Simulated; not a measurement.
# CrKP2S6, r2SCAN: a self-consistent calculation at fixed positions

Program: an electronic-structure code (development build), plane waves with its own PAW datasets. The cell is a crystal's, with a point defect. It was generated, and needn't be a real material.

## Input

Lengths are in Å, energies in eV and positions fractional. Keys for the starting density, mixing and convergence are left out.

```yaml
crystal:
  lattice:
    - [4.163305, 4.779942, -0.044004]
    - [4.241469, -4.849379, -0.057419]
    - [0.938527, -0.015879, -6.306251]
  atoms:
    - { symbol: Cr, position: [0.502892, 0.479631, 0.990039] }
    - { symbol: K, position: [0.093679, 0.88782, 0.475727] }
    - { symbol: P, position: [0.037668, 0.352367, 0.906062] }
    - { symbol: P, position: [0.612838, 0.92003, 0.052698] }
    - { symbol: S, position: [0.852074, 0.489605, 0.782468] }
    - { symbol: S, position: [0.495527, 0.872778, 0.798896] }
    - { symbol: S, position: [0.123032, 0.447091, 0.194935] }
    - { symbol: S, position: [0.30966, 0.350132, 0.694915] }
    - { symbol: S, position: [0.600639, 0.693656, 0.246989] }
    - { symbol: S, position: [0.96914, 0.020702, 0.006452] }
kpoints:
  mp_grid: { grid: [3, 3, 3], shift: [0.5, 0.0, 0.0] }
magnetization:
  spin_polarized: false
scf:
  occupations: { method: fermi_dirac, width: 0.0345 }
  lower_state_search: "off"
hamiltonian:
  pseudopotentials: { kind: paw }
  xc: r2scan
basis:
  ecutwfc: 500
```

## Result

- Free energy: -11879.1035 eV per cell, -1187.9103 eV per atom (its zero depends on the PAW datasets)
- Energy extrapolated to zero smearing: -11879.0787 eV per cell
- Valence electrons: 69
- k-points at the start of the run: 14
- Spin: not polarised

Electrons near each atom are the smooth valence density's integral over a sphere (radii in Å: Cr 1.40, K 1.40, P 1.39, S 1.32). The spheres may overlap, only waves up to 11 Å⁻¹ are summed, and the values aren't ionic charges.

| Atom | Electrons |
|---|---|
| Cr 1 | 13.07 |
| K 2 | 7.79 |
| P 3 | 5.93 |
| P 4 | 5.77 |
| S 5 | 5.84 |
| S 6 | 5.58 |
| S 7 | 5.37 |
| S 8 | 5.41 |
| S 9 | 5.81 |
| S 10 | 5.45 |

Long-wave Fourier components of the smooth valence density, as its integral over the cell times exp(-iG·r), in electrons:

| h k l | d, Å | Re | Im |
|---|---|---|---|
| 0 1 0 | 6.335 | -11.5 | 3.70 |
| 0 0 1 | 6.295 | 19.5 | 4.97 |
| 1 0 0 | 6.237 | -4.80 | -2.76 |
| 1 -1 0 | 4.814 | 15.0 | 6.34 |
| 0 1 1 | 4.768 | -5.72 | -7.28 |
| 1 0 1 | 4.717 | -11.1 | 5.27 |
| 0 1 -1 | 4.213 | -16.8 | -3.06 |
| 1 0 -1 | 4.190 | -12.2 | 8.34 |
| 1 1 0 | 4.149 | 4.69 | -3.95 |
| 1 -1 -1 | 3.829 | 4.35 | 13.4 |
| 1 -1 1 | 3.819 | 10.9 | 7.54 |
| 1 1 1 | 3.749 | 4.35 | -4.68 |
| 1 1 -1 | 3.236 | 1.69 | 0.48 |
| 0 2 0 | 3.168 | 15.4 | 15.9 |

This state isn't known to be the ground state.
